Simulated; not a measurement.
# Cd8Cl16, BLYP: a self-consistent calculation at fixed positions

Program: an electronic-structure code (development build), plane waves with its own PAW datasets. The cell is disordered. It was generated, and needn't be a real material.

## Input

Lengths are in Å, energies in eV and positions fractional. Keys for the starting density, mixing and convergence are left out.

```yaml
crystal:
  lattice:
    - [8.270726, 0.373079, -0.470385]
    - [0.00306, 8.245939, 0.052718]
    - [-1.180476, -1.2919, 10.152241]
  atoms:
    - { symbol: Cd, position: [0.669521, 0.277909, 0.810847] }
    - { symbol: Cd, position: [0.227759, 0.273454, 0.274225] }
    - { symbol: Cd, position: [0.945898, 0.998035, 0.327894] }
    - { symbol: Cd, position: [0.297676, 0.538048, 0.049329] }
    - { symbol: Cd, position: [0.607382, 0.166636, 0.454302] }
    - { symbol: Cd, position: [0.35687, 0.457952, 0.596138] }
    - { symbol: Cd, position: [0.84604, 0.598902, 0.035394] }
    - { symbol: Cd, position: [0.054556, 0.367705, 0.763734] }
    - { symbol: Cl, position: [0.559949, 0.280285, 0.164239] }
    - { symbol: Cl, position: [0.900589, 0.771042, 0.787272] }
    - { symbol: Cl, position: [0.561196, 0.937408, 0.179779] }
    - { symbol: Cl, position: [0.730875, 0.50933, 0.601508] }
    - { symbol: Cl, position: [0.582628, 0.808405, 0.525912] }
    - { symbol: Cl, position: [0.391858, 0.093118, 0.893788] }
    - { symbol: Cl, position: [0.62193, 0.616779, 0.258263] }
    - { symbol: Cl, position: [0.111523, 0.645074, 0.29732] }
    - { symbol: Cl, position: [0.575457, 0.708875, 0.802793] }
    - { symbol: Cl, position: [0.238566, 0.783723, 0.777486] }
    - { symbol: Cl, position: [0.87363, 0.222016, 0.09479] }
    - { symbol: Cl, position: [0.863146, 0.38305, 0.359026] }
    - { symbol: Cl, position: [0.064871, 0.0546, 0.919616] }
    - { symbol: Cl, position: [0.214412, 0.903165, 0.148065] }
    - { symbol: Cl, position: [0.013208, 0.000278, 0.637491] }
    - { symbol: Cl, position: [0.016214, 0.646512, 0.549425] }
kpoints:
  mp_grid: { grid: [3, 3, 2], shift: [0.0, 0.0, 0.0] }
magnetization:
  spin_polarized: false
scf:
  occupations: { method: gaussian, width: 0.1745 }
  lower_state_search: "off"
hamiltonian:
  pseudopotentials: { kind: paw }
  xc: blyp
basis:
  ecutwfc: 420
```

## Result

- Free energy: -83512.2884 eV per cell, -3479.6787 eV per atom (its zero depends on the PAW datasets)
- Energy extrapolated to zero smearing: -83512.1400 eV per cell
- Valence electrons: 272
- k-points at the start of the run: 10
- Spin: not polarised

Electrons near each atom are the smooth valence density's integral over a sphere (radii in Å: Cd 1.40, Cl 1.28). The spheres may overlap, only waves up to 11 Å⁻¹ are summed, and the values aren't ionic charges.

| Atom | Electrons |
|---|---|
| Cd 1 | 18.45 |
| Cd 2 | 18.43 |
| Cd 3 | 18.36 |
| Cd 4 | 18.42 |
| Cd 5 | 18.38 |
| Cd 6 | 18.44 |
| Cd 7 | 18.37 |
| Cd 8 | 18.43 |
| Cl 9 | 6.04 |
| Cl 10 | 6.00 |
| Cl 11 | 6.00 |
| Cl 12 | 6.06 |
| Cl 13 | 6.02 |
| Cl 14 | 6.01 |
| Cl 15 | 6.00 |
| Cl 16 | 6.06 |
| Cl 17 | 6.00 |
| Cl 18 | 5.99 |
| Cl 19 | 6.06 |
| Cl 20 | 6.05 |
| Cl 21 | 6.00 |
| Cl 22 | 6.06 |
| Cl 23 | 6.04 |
| Cl 24 | 6.02 |

Long-wave Fourier components of the smooth valence density, as its integral over the cell times exp(-iG·r), in electrons:

| h k l | d, Å | Re | Im |
|---|---|---|---|
| 0 0 1 | 10.076 | 2.18 | -3.71 |
| 0 1 0 | 8.185 | -33.7 | -32.9 |
| 1 0 0 | 8.161 | 13.2 | 2.59 |
| 1 0 -1 | 6.953 | 15.8 | -3.88 |
| 0 1 -1 | 6.737 | -13.8 | 35.9 |
| 0 1 1 | 6.028 | -14.9 | -9.02 |
| 1 0 1 | 5.868 | 3.38 | -10.1 |
| 1 1 0 | 5.851 | 7.98 | 27.0 |
| 1 -1 0 | 5.709 | 5.63 | 3.29 |
| 1 1 -1 | 5.579 | -16.3 | -29.2 |
| 1 -1 -1 | 5.058 | -10.7 | 8.33 |
| 0 0 2 | 5.038 | -21.6 | 1.71 |
| 1 -1 1 | 4.881 | -6.42 | -27.4 |
| 1 1 1 | 4.664 | -0.27 | -16.9 |

This state isn't known to be the ground state.
